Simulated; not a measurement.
# Te4Au6Be2, a composed functional: a self-consistent calculation at fixed positions

Program: an electronic-structure code (development build), plane waves with its own PAW datasets. The cell is a known structure type with other elements put in, then strained and with its atoms displaced. It was generated, and needn't be a real material.

## Input

Lengths are in Å, energies in eV and positions fractional. Keys for the starting density, mixing and convergence are left out.

```yaml
crystal:
  lattice:
    - [-0.04959, 4.238678, -0.053517]
    - [8.015896, -2.214344, 0.154546]
    - [3.007699, 0.062939, -7.742613]
  atoms:
    - { symbol: Te, position: [0.569987, 0.051338, 0.76716] }
    - { symbol: Te, position: [0.442439, 0.986371, 0.232886] }
    - { symbol: Au, position: [0.581595, 0.184596, 0.393313] }
    - { symbol: Au, position: [0.396477, 0.834288, 0.61138] }
    - { symbol: Te, position: [0.817476, 0.593758, 0.703085] }
    - { symbol: Te, position: [0.216295, 0.420784, 0.302938] }
    - { symbol: Be, position: [0.122338, 0.270953, 0.943812] }
    - { symbol: Be, position: [0.839626, 0.708271, 0.045752] }
    - { symbol: Au, position: [0.926564, 0.832525, 0.414066] }
    - { symbol: Au, position: [0.052625, 0.132011, 0.595461] }
    - { symbol: Au, position: [0.718834, 0.410163, 0.524504] }
    - { symbol: Au, position: [0.314951, 0.624254, 0.471282] }
kpoints:
  mp_grid: { grid: [5, 3, 3], shift: [0.0, 0.5, 0.0] }
magnetization:
  spin_polarized: false
scf:
  occupations: { method: fermi_dirac }
  lower_state_search: "off"
hamiltonian:
  pseudopotentials: { kind: paw }
  xc: { exchange: rpw86, correlation: lda }
basis:
  ecutwfc: 420
```

## Result

- Free energy: -108470.0024 eV per cell, -9039.1669 eV per atom (its zero depends on the PAW datasets)
- Energy extrapolated to zero smearing: -108469.9255 eV per cell
- Valence electrons: 182
- k-points at the start of the run: 23
- Spin: not polarised

Electrons near each atom are the smooth valence density's integral over a sphere (radii in Å: Te 1.40, Au 1.40, Be 1.31). The spheres may overlap, only waves up to 11 Å⁻¹ are summed, and the values aren't ionic charges.

| Atom | Electrons |
|---|---|
| Te 1 | 14.54 |
| Te 2 | 14.46 |
| Au 3 | 18.47 |
| Au 4 | 18.44 |
| Te 5 | 14.49 |
| Te 6 | 14.37 |
| Be 7 | 1.17 |
| Be 8 | 1.17 |
| Au 9 | 18.42 |
| Au 10 | 18.38 |
| Au 11 | 18.44 |
| Au 12 | 18.54 |

Long-wave Fourier components of the smooth valence density, as its integral over the cell times exp(-iG·r), in electrons:

| h k l | d, Å | Re | Im |
|---|---|---|---|
| 0 0 1 | 7.788 | -93.9 | 1.09 |
| 0 1 0 | 7.492 | 11.9 | 2.04 |
| 0 1 1 | 6.683 | -0.92 | -1.26 |
| 0 1 -1 | 4.652 | 13.9 | -7.03 |
| 1 -1 0 | 4.110 | -27.2 | -6.44 |
| 0 1 2 | 4.085 | -10.8 | -0.29 |
| 1 0 0 | 4.044 | -19.1 | 1.17 |
| 0 2 1 | 3.955 | 34.4 | 1.89 |
| 0 0 2 | 3.894 | 4.66 | 0.59 |
| 1 0 1 | 3.775 | -16.2 | 3.98 |
| 1 -1 -1 | 3.747 | 1.55 | 5.11 |
| 0 2 0 | 3.746 | 10.4 | -7.15 |
| 1 -1 1 | 3.533 | 8.92 | 1.36 |
| 1 0 -1 | 3.428 | 17.1 | -4.88 |

This state isn't known to be the ground state.
